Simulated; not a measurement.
# S2LaRb, a composed functional with spin-orbit coupling: a self-consistent calculation at fixed positions

Program: an electronic-structure code (development build), plane waves with its own PAW datasets. The cell is a known structure type with other elements put in, at an estimated volume. It was generated, and needn't be a real material.

## Input

Lengths are in Å, energies in eV and positions fractional. Keys for the starting density, mixing and convergence are left out.

```yaml
crystal:
  lattice:
    - [4.342964, 0.0, 0.0]
    - [-2.171482, 3.761119, 0.0]
    - [0.0, -2.507409, 7.745781]
  atoms:
    - { symbol: S, position: [0.2351, 0.4702, 0.7053] }
    - { symbol: S, position: [0.7649, 0.5298, 0.2947] }
    - { symbol: La, position: [0.5, 0.0, 0.5] }
    - { symbol: Rb, position: [0.0, 0.0, 0.0] }
kpoints:
  mp_grid: { grid: [3, 3, 1], shift: [0, 0, 0] }
magnetization:
  noncollinear: true
  spin_orbit: true
scf:
  occupations: { method: gaussian, width: 0.061 }
hamiltonian:
  pseudopotentials: { kind: paw_fr }
  xc:
    exchange: pbe
    correlation: pbe
    exx: { coeff: 0.41, omega: 0.183 }
basis:
  ecutwfc: 420
```

## Result

The hybrid ran on the mesh above. Its free energy and density were then corrected to a 5×5×3 mesh, by adding the change that a PBE run showed between the two meshes.

- Free energy: -11335.5448 eV per cell, -2833.8862 eV per atom (its zero depends on the PAW datasets)
- Valence electrons: 32
- k-points at the start of the run: 4
- Spin: spinor wavefunctions, with every site's spin moment under 0.01 μB

Electrons near each atom are the smooth valence density's integral over a sphere (radii in Å: S 1.32, La 1.40, Rb 1.40). The spheres may overlap, only waves up to 11 Å⁻¹ are summed, and the values aren't ionic charges.

| Atom | Electrons |
|---|---|
| S 1 | 5.36 |
| S 2 | 5.36 |
| La 3 | 8.01 |
| Rb 4 | 7.47 |

Long-wave Fourier components of the smooth valence density, as its integral over the cell times exp(-iG·r), in electrons:

| h k l | d, Å | Re | Im |
|---|---|---|---|
| 0 0 1 | 7.746 | -4.36 | 0.00 |
| 0 0 2 | 3.873 | 4.53 | 0.00 |
| 0 1 -1 | 3.713 | 0.68 | 0.00 |
| 1 0 0 | 3.713 | 0.68 | 0.00 |
| 1 -1 0 | 3.713 | 0.68 | 0.00 |
| 0 1 0 | 3.578 | 3.25 | 0.00 |
| 1 0 -1 | 3.578 | 3.25 | 0.00 |
| 1 -1 1 | 3.578 | 3.25 | 0.00 |
| 0 1 -2 | 3.157 | 14.3 | 0.00 |
| 1 0 1 | 3.157 | 14.3 | 0.00 |
| 1 -1 -1 | 3.157 | 14.3 | 0.00 |
| 0 1 1 | 2.924 | 2.58 | 0.00 |
| 1 0 -2 | 2.924 | 2.58 | 0.00 |
| 1 -1 2 | 2.924 | 2.58 | 0.00 |

This state isn't known to be the ground state.
